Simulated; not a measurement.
# SbSc3C4, a composed functional: a self-consistent calculation at fixed positions

Program: an electronic-structure code (development build), plane waves with its own PAW datasets. The cell is a known structure type with other elements put in, at an estimated volume. It was generated, and needn't be a real material.

## Input

Lengths are in Å, energies in eV and positions fractional. Keys for the starting density, mixing and convergence are left out.

```yaml
crystal:
  lattice:
    - [0.0, 4.632759, 0.0]
    - [3.561847, 0.0, 0.0]
    - [1.780923, 2.316379, -6.394334]
  atoms:
    - { symbol: Sb, position: [0.0, 0.5, 0.0] }
    - { symbol: Sc, position: [0.5, 0.0, 0.0] }
    - { symbol: Sc, position: [0.81111, 0.81111, 0.37778] }
    - { symbol: Sc, position: [0.18889, 0.18889, 0.62222] }
    - { symbol: C, position: [0.4598, 0.6252, 0.7496] }
    - { symbol: C, position: [0.7906, 0.6252, 0.7496] }
    - { symbol: C, position: [0.5402, 0.3748, 0.2504] }
    - { symbol: C, position: [0.2094, 0.3748, 0.2504] }
kpoints:
  mp_grid: { grid: [3, 3, 2], shift: [0, 0, 0] }
magnetization:
  spin_polarized: false
scf:
  occupations: { method: fermi_dirac }
hamiltonian:
  pseudopotentials: { kind: paw }
  xc:
    exchange: pbe
    correlation: pbe
    exx: { coeff: 0.342, omega: 0.248 }
basis:
  ecutwfc: 420
```

## Result

The hybrid ran on the mesh above. Its free energy and density were then corrected to a 4×5×3 mesh, by adding the change that a PBE run showed between the two meshes.

- Free energy: -13901.6489 eV per cell, -1737.7061 eV per atom (its zero depends on the PAW datasets)
- Valence electrons: 64
- k-points at the start of the run: 10
- Spin: not polarised

Electrons near each atom are the smooth valence density's integral over a sphere (radii in Å: Sb 1.40, Sc 1.40, C 1.06). The spheres may overlap, only waves up to 11 Å⁻¹ are summed, and the values aren't ionic charges.

| Atom | Electrons |
|---|---|
| Sb 1 | 13.53 |
| Sc 2 | 9.71 |
| Sc 3 | 9.54 |
| Sc 4 | 9.54 |
| C 5 | 3.96 |
| C 6 | 3.97 |
| C 7 | 3.96 |
| C 8 | 3.97 |

Long-wave Fourier components of the smooth valence density, as its integral over the cell times exp(-iG·r), in electrons:

| h k l | d, Å | Re | Im |
|---|---|---|---|
| 0 0 1 | 6.394 | 8.83 | 0.00 |
| 1 0 0 | 4.356 | 4.82 | 0.00 |
| 1 0 1 | 4.356 | 4.82 | 0.00 |
| 0 1 0 | 3.431 | -5.06 | 0.00 |
| 0 1 1 | 3.431 | -5.05 | 0.00 |
| 0 0 2 | 3.197 | 6.17 | 0.00 |
| 1 0 2 | 3.137 | -5.71 | 0.00 |
| 1 0 -1 | 3.137 | -5.71 | 0.00 |
| 1 1 1 | 2.824 | 1.96 | 0.00 |
| 1 -1 0 | 2.824 | 1.97 | 0.00 |
| 0 1 2 | 2.733 | -6.75 | 0.00 |
| 0 1 -1 | 2.733 | -6.74 | 0.00 |
| 1 1 2 | 2.583 | -21.1 | 0.00 |
| 1 -1 1 | 2.583 | -21.1 | 0.00 |

This state isn't known to be the ground state.
